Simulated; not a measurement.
# Mg2Pd4Tb4, PBE: a self-consistent calculation at fixed positions

Program: an electronic-structure code (development build), plane waves with its own PAW datasets. The cell is strained, with displaced atoms. It was generated, and needn't be a real material.

## Input

Lengths are in Å, energies in eV and positions fractional. Keys for the starting density, mixing and convergence are left out.

```yaml
crystal:
  lattice:
    - [7.617665, 0.024551, -0.125031]
    - [0.024551, 7.667703, -0.121319]
    - [-0.062396, -0.060544, 3.694623]
  atoms:
    - { symbol: Mg, position: [0.98404, 0.027933, 0.924728] }
    - { symbol: Mg, position: [0.486744, 0.490199, 0.002755] }
    - { symbol: Pd, position: [0.3664, 0.861691, 0.931899] }
    - { symbol: Pd, position: [0.138504, 0.357337, 0.946022] }
    - { symbol: Pd, position: [0.642747, 0.144608, 0.957113] }
    - { symbol: Pd, position: [0.871072, 0.622718, 0.951078] }
    - { symbol: Tb, position: [0.202776, 0.65667, 0.448065] }
    - { symbol: Tb, position: [0.36207, 0.196909, 0.526291] }
    - { symbol: Tb, position: [0.822918, 0.356299, 0.428181] }
    - { symbol: Tb, position: [0.658109, 0.820016, 0.465506] }
kpoints:
  mp_grid: { grid: [3, 3, 5], shift: [0.5, 0.0, 0.0] }
magnetization:
  spin_polarized: false
scf:
  occupations: { method: fermi_dirac }
  lower_state_search: "off"
hamiltonian:
  pseudopotentials: { kind: paw }
  xc: pbe
basis:
  ecutwfc: 420
```

## Result

- Free energy: -71499.5638 eV per cell, -7149.9564 eV per atom (its zero depends on the PAW datasets)
- Energy extrapolated to zero smearing: -71497.8946 eV per cell
- Valence electrons: 168
- k-points at the start of the run: 23
- Spin: not polarised

Electrons near each atom are the smooth valence density's integral over a sphere (radii in Å: Mg 1.40, Pd 1.40, Tb 1.40). The spheres may overlap, only waves up to 11 Å⁻¹ are summed, and the values aren't ionic charges.

| Atom | Electrons |
|---|---|
| Mg 1 | 8.90 |
| Mg 2 | 9.10 |
| Pd 3 | 17.39 |
| Pd 4 | 17.42 |
| Pd 5 | 17.43 |
| Pd 6 | 17.37 |
| Tb 7 | 16.98 |
| Tb 8 | 17.03 |
| Tb 9 | 17.01 |
| Tb 10 | 16.93 |

Long-wave Fourier components of the smooth valence density, as its integral over the cell times exp(-iG·r), in electrons:

| h k l | d, Å | Re | Im |
|---|---|---|---|
| 0 1 0 | 7.665 | -8.80 | -3.91 |
| 1 0 0 | 7.614 | -7.28 | 0.39 |
| 1 1 0 | 5.417 | -21.8 | 0.81 |
| 1 -1 0 | 5.387 | -25.2 | 3.62 |
| 0 2 0 | 3.832 | -21.1 | 0.91 |
| 2 0 0 | 3.807 | -19.4 | 7.50 |
| 0 0 1 | 3.692 | 14.4 | 10.3 |
| 1 2 0 | 3.431 | 11.3 | 1.39 |
| 2 1 0 | 3.417 | 5.13 | -8.45 |
| 1 -2 0 | 3.416 | 7.93 | 7.73 |
| 2 -1 0 | 3.402 | 8.49 | 1.01 |
| 0 1 -1 | 3.369 | -1.07 | -12.5 |
| 1 0 -1 | 3.366 | -0.15 | 1.28 |
| 0 1 1 | 3.285 | 5.47 | 4.90 |

This state isn't known to be the ground state.
